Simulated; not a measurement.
# N2S4Cl12Sb2, a composed functional: a self-consistent calculation at fixed positions

Program: an electronic-structure code (development build), plane waves with its own PAW datasets. The cell is strained, with displaced atoms. It was generated, and needn't be a real material.

## Input

Lengths are in Å, energies in eV and positions fractional. Keys for the starting density, mixing and convergence are left out.

```yaml
crystal:
  lattice:
    - [-9.30673, 0.40238, 6.874615]
    - [4.914213, -4.081455, 3.553423]
    - [4.716102, 4.021889, 3.746795]
  atoms:
    - { symbol: "N", position: [0.246989, 0.741098, 0.751054] }
    - { symbol: "N", position: [0.747838, 0.247498, 0.251319] }
    - { symbol: S, position: [0.248279, 0.573627, 0.932696] }
    - { symbol: S, position: [0.750379, 0.070136, 0.433233] }
    - { symbol: S, position: [0.247278, 0.931071, 0.563152] }
    - { symbol: S, position: [0.753309, 0.43924, 0.062162] }
    - { symbol: Cl, position: [0.999668, 0.699546, 0.288528] }
    - { symbol: Cl, position: [0.504779, 0.207677, 0.798959] }
    - { symbol: Cl, position: [0.995273, 0.289633, 0.707383] }
    - { symbol: Cl, position: [0.499858, 0.801451, 0.203146] }
    - { symbol: Sb, position: [0.999522, 0.996796, 0.999463] }
    - { symbol: Sb, position: [0.499929, 0.496741, 0.504166] }
    - { symbol: Cl, position: [0.03423, 0.216087, 0.205683] }
    - { symbol: Cl, position: [0.531216, 0.703523, 0.713816] }
    - { symbol: Cl, position: [0.205777, 0.034788, 0.029771] }
    - { symbol: Cl, position: [0.708651, 0.527502, 0.526228] }
    - { symbol: Cl, position: [0.2887, 0.466092, 0.468895] }
    - { symbol: Cl, position: [0.790435, 0.965816, 0.964515] }
    - { symbol: Cl, position: [0.470072, 0.29392, 0.301578] }
    - { symbol: Cl, position: [0.969985, 0.791395, 0.794448] }
kpoints:
  mp_grid: { grid: [2, 3, 3], shift: [0.0, 0.5, 0.5] }
magnetization:
  spin_polarized: false
scf:
  occupations: { method: fermi_dirac, width: 0.0332 }
  lower_state_search: "off"
hamiltonian:
  pseudopotentials: { kind: paw }
  xc: { exchange: { b88: 0.9, rpw86: 0.1 }, correlation: lyp }
basis:
  ecutwfc: 420
```

## Result

- Free energy: -30444.9587 eV per cell, -1522.2479 eV per atom (its zero depends on the PAW datasets)
- Energy extrapolated to zero smearing: -30444.9587 eV per cell
- Valence electrons: 148
- k-points at the start of the run: 10
- Spin: not polarised

Electrons near each atom are the smooth valence density's integral over a sphere (radii in Å: N 1.02, S 1.32, Cl 1.28, Sb 1.40). The spheres may overlap, only waves up to 11 Å⁻¹ are summed, and the values aren't ionic charges.

| Atom | Electrons |
|---|---|
| N 1 | 5.50 |
| N 2 | 5.41 |
| S 3 | 6.10 |
| S 4 | 5.94 |
| S 5 | 5.72 |
| S 6 | 5.68 |
| Cl 7 | 6.21 |
| Cl 8 | 6.21 |
| Cl 9 | 6.22 |
| Cl 10 | 6.18 |
| Sb 11 | 13.26 |
| Sb 12 | 13.21 |
| Cl 13 | 6.17 |
| Cl 14 | 6.18 |
| Cl 15 | 6.24 |
| Cl 16 | 6.22 |
| Cl 17 | 6.21 |
| Cl 18 | 6.22 |
| Cl 19 | 6.22 |
| Cl 20 | 6.21 |

Long-wave Fourier components of the smooth valence density, as its integral over the cell times exp(-iG·r), in electrons:

| h k l | d, Å | Re | Im |
|---|---|---|---|
| 1 0 0 | 11.081 | 0.46 | 0.34 |
| 0 0 1 | 6.664 | 0.51 | 0.54 |
| 0 1 0 | 6.604 | -0.70 | -0.26 |
| 1 -1 0 | 6.305 | 22.6 | -0.52 |
| 1 0 -1 | 5.998 | 23.7 | 0.41 |
| 1 -1 -1 | 5.860 | 0.31 | -0.56 |
| 0 1 1 | 5.797 | 22.4 | 1.44 |
| 2 0 0 | 5.541 | 22.0 | -0.99 |
| 1 0 1 | 5.462 | 36.9 | 0.00 |
| 1 1 0 | 5.199 | 36.2 | 0.71 |
| 2 -1 0 | 4.785 | 0.30 | 0.02 |
| 2 -1 -1 | 4.726 | 42.8 | -0.12 |
| 1 1 1 | 4.628 | -1.09 | 1.48 |
| 2 0 -1 | 4.501 | 0.82 | -0.61 |

This state isn't known to be the ground state.
